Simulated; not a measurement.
# Na6S8Sb2, a composed functional: a self-consistent calculation at fixed positions

Program: an electronic-structure code (development build), plane waves with its own PAW datasets. The cell is a known structure type with other elements put in, at an estimated volume, with no exact symmetry. It was generated, and needn't be a real material.

## Input

Lengths are in Å, energies in eV and positions fractional. Keys for the starting density, mixing and convergence are left out.

```yaml
crystal:
  lattice:
    - [7.37868847, -0.10906128, 0.0292569]
    - [-0.10906128, 6.7966188, 0.11900865]
    - [0.02976394, 0.12107287, 7.44935415]
  atoms:
    - { symbol: Na, position: [0.009104, 0.50207, 0.066736] }
    - { symbol: Na, position: [0.498104, 0.047053, 0.952392] }
    - { symbol: Na, position: [0.484299, 0.007964, 0.488511] }
    - { symbol: Na, position: [0.012724, 0.523289, 0.550186] }
    - { symbol: Na, position: [0.036319, 0.051745, 0.500031] }
    - { symbol: Na, position: [0.519254, 0.473488, 0.996526] }
    - { symbol: S, position: [0.186588, 0.179938, 0.188974] }
    - { symbol: S, position: [0.134178, 0.785115, 0.820411] }
    - { symbol: S, position: [0.787514, 0.807497, 0.210474] }
    - { symbol: S, position: [0.852869, 0.228474, 0.800074] }
    - { symbol: S, position: [0.724939, 0.294295, 0.354145] }
    - { symbol: S, position: [0.687325, 0.664422, 0.703777] }
    - { symbol: S, position: [0.288834, 0.650815, 0.311362] }
    - { symbol: S, position: [0.361309, 0.303841, 0.710138] }
    - { symbol: Sb, position: [0.950051, 0.032644, 0.000114] }
    - { symbol: Sb, position: [0.514567, 0.497132, 0.504303] }
kpoints:
  mp_grid: { grid: [3, 3, 3], shift: [0.0, 0.5, 0.5] }
magnetization:
  spin_polarized: false
scf:
  occupations: { method: fermi_dirac, width: 0.0158 }
  lower_state_search: "off"
hamiltonian:
  pseudopotentials: { kind: paw }
  xc:
    exchange: { pbe: { weight: 1.0, kappa: 0.666, mu: 0.2557 } }
    correlation: { pbe: { weight: 1.0, beta: 0.0383 } }
basis:
  ecutwfc: 420
```

## Result

- Free energy: -29302.6340 eV per cell, -1831.4146 eV per atom (its zero depends on the PAW datasets)
- Energy extrapolated to zero smearing: -29302.6340 eV per cell
- Valence electrons: 132
- k-points at the start of the run: 14
- Spin: not polarised

Electrons near each atom are the smooth valence density's integral over a sphere (radii in Å: Na 1.40, S 1.32, Sb 1.40). The spheres may overlap, only waves up to 11 Å⁻¹ are summed, and the values aren't ionic charges.

| Atom | Electrons |
|---|---|
| Na 1 | 8.31 |
| Na 2 | 8.21 |
| Na 3 | 8.24 |
| Na 4 | 8.27 |
| Na 5 | 8.24 |
| Na 6 | 8.24 |
| S 7 | 5.29 |
| S 8 | 5.22 |
| S 9 | 5.23 |
| S 10 | 5.54 |
| S 11 | 5.30 |
| S 12 | 5.38 |
| S 13 | 5.24 |
| S 14 | 5.46 |
| Sb 15 | 13.35 |
| Sb 16 | 13.38 |

Long-wave Fourier components of the smooth valence density, as the integral over the cell of the density times exp(-iG·r), in electrons:

| h k l | d, Å | Re | Im |
|---|---|---|---|
| 0 0 1 | 7.446 | -1.51 | 2.49 |
| 1 0 0 | 7.376 | 1.79 | 3.74 |
| 0 1 0 | 6.791 | -3.85 | -9.39 |
| 1 0 1 | 5.263 | 12.2 | 0.53 |
| 1 0 -1 | 5.217 | 14.6 | 7.12 |
| 0 1 1 | 5.105 | 13.9 | -2.74 |
| 1 -1 0 | 5.075 | 11.6 | -1.44 |
| 0 1 -1 | 4.935 | 11.1 | -2.25 |
| 1 1 0 | 4.921 | 12.1 | 1.37 |
| 1 -1 -1 | 4.232 | -4.21 | 3.44 |
| 1 1 1 | 4.164 | -0.86 | 7.85 |
| 1 -1 1 | 4.156 | 5.99 | 3.43 |
| 1 1 -1 | 4.049 | 0.71 | 5.74 |
| 0 0 2 | 3.723 | 37.6 | -1.85 |

This state isn't known to be the ground state.
